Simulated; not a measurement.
# Eu4Se8Ge2, r2SCAN: a self-consistent calculation at fixed positions

Program: an electronic-structure code (development build), plane waves with its own PAW datasets. The cell is strained, with displaced atoms. It was generated, and needn't be a real material.

## Input

Lengths are in Å, energies in eV and positions fractional. Keys for the starting density, mixing and convergence are left out.

```yaml
crystal:
  lattice:
    - [7.070782, -0.056704, 0.147926]
    - [-0.057442, 6.892556, 0.042716]
    - [-2.482897, 0.06961, 8.156084]
  atoms:
    - { symbol: Eu, position: [0.706097, 0.218071, 0.061734] }
    - { symbol: Eu, position: [0.288689, 0.726615, 0.9524] }
    - { symbol: Eu, position: [0.742604, 0.21861, 0.555553] }
    - { symbol: Eu, position: [0.276014, 0.726309, 0.483357] }
    - { symbol: Se, position: [0.081493, 0.255389, 0.397824] }
    - { symbol: Se, position: [0.935641, 0.767061, 0.603552] }
    - { symbol: Se, position: [0.091401, 0.292872, 0.926542] }
    - { symbol: Se, position: [0.922781, 0.739503, 0.108861] }
    - { symbol: Se, position: [0.547447, 0.529253, 0.278724] }
    - { symbol: Se, position: [0.448874, 0.01596, 0.759435] }
    - { symbol: Ge, position: [0.2433, 0.210416, 0.154655] }
    - { symbol: Ge, position: [0.718139, 0.738394, 0.78956] }
    - { symbol: Se, position: [0.474118, 0.999765, 0.260616] }
    - { symbol: Se, position: [0.536505, 0.480653, 0.760258] }
kpoints:
  mp_grid: { grid: [3, 3, 3], shift: [0.5, 0.0, 0.5] }
magnetization:
  spin_polarized: false
scf:
  occupations: { method: fermi_dirac }
  lower_state_search: standard
hamiltonian:
  pseudopotentials: { kind: paw }
  xc: r2scan
basis:
  ecutwfc: 500
```

## Result

- Free energy: -87537.6559 eV per cell, -6252.6897 eV per atom (its zero depends on the PAW datasets)
- Energy extrapolated to zero smearing: -87537.3439 eV per cell
- Valence electrons: 224
- k-points at the start of the run: 14
- Spin: not polarised

Electrons near each atom are the smooth valence density's integral over a sphere (radii in Å: Eu 1.40, Se 1.40, Ge 1.40). The spheres may overlap, only waves up to 11 Å⁻¹ are summed, and the values aren't ionic charges.

| Atom | Electrons |
|---|---|
| Eu 1 | 14.64 |
| Eu 2 | 14.64 |
| Eu 3 | 14.63 |
| Eu 4 | 14.64 |
| Se 5 | 14.94 |
| Se 6 | 15.05 |
| Se 7 | 15.35 |
| Se 8 | 14.91 |
| Se 9 | 14.96 |
| Se 10 | 15.08 |
| Ge 11 | 13.40 |
| Ge 12 | 13.07 |
| Se 13 | 15.25 |
| Se 14 | 15.34 |

Long-wave Fourier components of the smooth valence density, as the integral over the cell of the density times exp(-iG·r), in electrons:

| h k l | d, Å | Re | Im |
|---|---|---|---|
| 0 0 1 | 8.206 | 9.00 | 1.61 |
| 0 1 0 | 6.891 | 0.09 | 0.68 |
| 1 0 0 | 6.807 | -17.6 | -2.04 |
| 1 0 -1 | 6.117 | 13.4 | -0.61 |
| 0 1 1 | 5.310 | -22.6 | -9.34 |
| 0 1 -1 | 5.245 | 18.9 | -1.78 |
| 1 -1 0 | 4.873 | -4.02 | -4.40 |
| 1 1 0 | 4.814 | -1.85 | -7.77 |
| 1 0 1 | 4.656 | -17.0 | -9.05 |
| 1 -1 -1 | 4.622 | 4.33 | -0.45 |
| 1 1 -1 | 4.529 | -11.9 | -4.25 |
| 0 0 2 | 4.103 | -7.39 | -4.88 |
| 1 0 -2 | 4.030 | 27.9 | 0.11 |
| 1 -1 1 | 3.860 | 7.58 | -2.00 |

This state isn't known to be the ground state. Spin polarisation was switched off, and a magnetic state may lie much lower.
